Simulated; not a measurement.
# Sb2Co2LuYb, r2SCAN: a self-consistent calculation at fixed positions

Program: an electronic-structure code (development build), plane waves with its own PAW datasets. The cell is a crystal's, with a point defect. It was generated, and needn't be a real material.

## Input

Lengths are in Å, energies in eV and positions fractional. Keys for the starting density, mixing and convergence are left out.

```yaml
crystal:
  lattice:
    - [2.212101, 3.831596, 0.054281]
    - [-2.24479, 3.850469, 0.053339]
    - [0.001607, 0.105915, 7.622213]
  atoms:
    - { symbol: Sb, position: [0.389762, 0.269759, 0.765598] }
    - { symbol: Sb, position: [0.635812, 0.705425, 0.230265] }
    - { symbol: Co, position: [0.374625, 0.334713, 0.277242] }
    - { symbol: Co, position: [0.60323, 0.68817, 0.75112] }
    - { symbol: Lu, position: [0.964059, 0.987425, 0.024767] }
    - { symbol: Yb, position: [0.928081, 0.014148, 0.48421] }
kpoints:
  mp_grid: { grid: [5, 5, 3], shift: [0.0, 0.0, 0.5] }
magnetization:
  spin_polarized: false
scf:
  occupations: { method: fermi_dirac }
  lower_state_search: standard
hamiltonian:
  pseudopotentials: { kind: paw }
  xc: r2scan
basis:
  ecutwfc: 500
```

## Result

- Free energy: -51811.9116 eV per cell, -8635.3186 eV per atom (its zero depends on the PAW datasets)
- Energy extrapolated to zero smearing: -51811.7545 eV per cell
- Valence electrons: 113
- k-points at the start of the run: 38
- Spin: not polarised

Electrons near each atom are the smooth valence density's integral over a sphere (radii in Å: Sb 1.40, Co 1.39, Lu 1.40, Yb 1.40). The spheres may overlap, only waves up to 11 Å⁻¹ are summed, and the values aren't ionic charges.

| Atom | Electrons |
|---|---|
| Sb 1 | 13.39 |
| Sb 2 | 13.43 |
| Co 3 | 16.76 |
| Co 4 | 16.72 |
| Lu 5 | 22.85 |
| Yb 6 | 22.08 |

Long-wave Fourier components of the smooth valence density, as its integral over the cell times exp(-iG·r), in electrons:

| h k l | d, Å | Re | Im |
|---|---|---|---|
| 0 0 1 | 7.620 | 1.14 | -5.53 |
| 0 1 0 | 3.869 | 21.2 | 0.46 |
| 1 0 0 | 3.841 | -0.82 | 12.3 |
| 1 1 0 | 3.840 | 17.2 | 12.6 |
| 0 0 2 | 3.810 | -11.4 | 2.11 |
| 0 1 1 | 3.469 | -3.41 | 3.88 |
| 1 1 1 | 3.468 | 11.2 | -7.84 |
| 1 0 1 | 3.450 | -0.49 | -8.46 |
| 0 1 -1 | 3.431 | 6.00 | 6.76 |
| 1 0 -1 | 3.410 | 4.39 | 5.22 |
| 1 1 -1 | 3.391 | -10.7 | 1.17 |
| 1 1 2 | 2.743 | 37.2 | 7.89 |
| 0 1 2 | 2.733 | 51.4 | -4.81 |
| 1 0 2 | 2.725 | 62.5 | 5.00 |

This state isn't known to be the ground state.
